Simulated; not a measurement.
# Ni3TbGa2, r2SCAN: a self-consistent calculation at fixed positions

Program: an electronic-structure code (development build), plane waves with its own PAW datasets. The cell is a known structure type with other elements put in, then strained and with its atoms displaced. It was generated, and needn't be a real material.

## Input

Lengths are in Å, energies in eV and positions fractional. Keys for the starting density, mixing and convergence are left out.

```yaml
crystal:
  lattice:
    - [4.448456, 7.550273, 0.092801]
    - [-4.216971, 7.416625, -0.002306]
    - [0.043846, 0.024087, 3.952967]
  atoms:
    - { symbol: Ni, position: [0.496494, 0.504335, 0.519175] }
    - { symbol: Ni, position: [0.489814, 0.011978, 0.487319] }
    - { symbol: Ni, position: [0.99199, 0.510045, 0.51679] }
    - { symbol: Tb, position: [0.003557, 0.999561, 0.006416] }
    - { symbol: Ga, position: [0.321941, 0.345382, 0.961124] }
    - { symbol: Ga, position: [0.673337, 0.666277, 0.972385] }
kpoints:
  mp_grid: { grid: [3, 3, 5], shift: [0.0, 0.0, 0.5] }
magnetization:
  spin_polarized: true
scf:
  occupations: { method: gaussian, width: 0.1226 }
hamiltonian:
  pseudopotentials: { kind: paw }
  xc: r2scan
basis:
  ecutwfc: 500
```

## Result

- Free energy: -35061.5165 eV per cell, -5843.5861 eV per atom (its zero depends on the PAW datasets)
- Energy extrapolated to zero smearing: -35061.4816 eV per cell
- Valence electrons: 99
- k-points at the start of the run: 23
- Spin: collinear
- Total spin moment of the cell: about -3.5 μB

Electrons near each atom are the smooth valence density's integral over a sphere (radii in Å: Ni 1.38, Tb 1.40, Ga 1.40). The spheres may overlap, only waves up to 11 Å⁻¹ are summed, and the values aren't ionic charges. The spin moments are the program's own, from other spheres that don't overlap.

| Atom | Electrons | Spin moment, μB |
|---|---|---|
| Ni 1 | 16.80 | 1.15 |
| Ni 2 | 16.81 | 1.15 |
| Ni 3 | 16.81 | 1.14 |
| Tb 4 | 16.58 | -5.97 |
| Ga 5 | 11.51 | -0.09 |
| Ga 6 | 11.51 | -0.08 |

Long-wave Fourier components of the smooth valence density, as its integral over the cell times exp(-iG·r), in electrons:

| h k l | d, Å | Re | Im |
|---|---|---|---|
| 1 0 0 | 7.597 | -11.0 | -1.16 |
| 1 1 0 | 7.480 | -12.6 | 0.26 |
| 0 1 0 | 7.398 | -13.1 | 0.78 |
| 2 1 0 | 4.380 | 20.1 | -0.78 |
| 1 -1 0 | 4.330 | 20.2 | -2.43 |
| 1 2 0 | 4.266 | 19.9 | -0.81 |
| 0 0 1 | 3.952 | -11.5 | 6.02 |
| 2 0 0 | 3.799 | 46.0 | 3.11 |
| 2 2 0 | 3.740 | 48.4 | -0.98 |
| 0 2 0 | 3.699 | 48.7 | -4.19 |
| 1 0 1 | 3.542 | 19.0 | -1.18 |
| 1 1 1 | 3.511 | 16.6 | -1.66 |
| 0 1 -1 | 3.505 | 16.5 | 7.45 |
| 1 1 -1 | 3.478 | 17.8 | 0.80 |

This state isn't known to be the ground state. An open f shell has many self-consistent states, and a run often ends in a higher one.
